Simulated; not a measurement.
# Br4Be2, a composed functional: a self-consistent calculation at fixed positions

Program: an electronic-structure code (development build), plane waves with its own PAW datasets. The cell is strained, with displaced atoms. It was generated, and needn't be a real material.

## Input

Lengths are in Å, energies in eV and positions fractional. Keys for the starting density, mixing and convergence are left out.

```yaml
crystal:
  lattice:
    - [0.008754, 0.096112, 5.468506]
    - [5.50111, 0.046388, 0.008795]
    - [2.789513, 5.139838, -2.639647]
  atoms:
    - { symbol: Br, position: [0.13482, 0.058154, 0.242634] }
    - { symbol: Br, position: [0.878229, 0.903721, 0.764609] }
    - { symbol: Br, position: [0.382846, 0.324168, 0.775439] }
    - { symbol: Br, position: [0.631111, 0.674718, 0.234326] }
    - { symbol: Be, position: [0.241925, 0.019023, 0.986097] }
    - { symbol: Be, position: [0.741531, 0.012089, 0.958455] }
kpoints:
  mp_grid: { grid: [4, 4, 4], shift: [0.5, 0.0, 0.0] }
magnetization:
  spin_polarized: false
scf:
  occupations: { method: fermi_dirac }
  lower_state_search: "off"
hamiltonian:
  pseudopotentials: { kind: paw }
  xc: { exchange: { b88: 0.39, slater: 0.61 }, correlation: pbe }
basis:
  ecutwfc: 420
```

## Result

- Free energy: -11017.9596 eV per cell, -1836.3266 eV per atom (its zero depends on the PAW datasets)
- Energy extrapolated to zero smearing: -11017.9596 eV per cell
- Valence electrons: 32
- k-points at the start of the run: 32
- Spin: not polarised

Electrons near each atom are the smooth valence density's integral over a sphere (radii in Å: Br 1.40, Be 1.31). The spheres may overlap, only waves up to 11 Å⁻¹ are summed, and the values aren't ionic charges.

| Atom | Electrons |
|---|---|
| Br 1 | 6.18 |
| Br 2 | 6.22 |
| Br 3 | 6.22 |
| Br 4 | 6.13 |
| Be 5 | 2.51 |
| Be 6 | 2.48 |

Long-wave Fourier components of the smooth valence density, as its integral over the cell times exp(-iG·r), in electrons:

| h k l | d, Å | Re | Im |
|---|---|---|---|
| 0 0 1 | 5.162 | 4.52 | 0.22 |
| 1 0 0 | 4.902 | -0.21 | 0.04 |
| 0 1 1 | 4.888 | 6.55 | -0.41 |
| 0 1 0 | 4.821 | 6.47 | 0.82 |
| 1 0 -1 | 4.762 | -0.03 | -0.07 |
| 1 1 0 | 3.882 | -0.33 | 0.28 |
| 1 -1 -1 | 3.872 | 1.74 | -0.42 |
| 1 1 1 | 3.159 | -12.1 | 0.07 |
| 1 -1 0 | 3.117 | 11.5 | -1.18 |
| 1 -1 -2 | 3.078 | -11.0 | 0.49 |
| 1 1 -1 | 3.050 | 11.0 | 0.50 |
| 1 0 1 | 2.959 | -0.47 | -0.05 |
| 0 1 2 | 2.939 | -0.74 | -0.35 |
| 0 1 -1 | 2.896 | -1.42 | -0.05 |

This state isn't known to be the ground state.
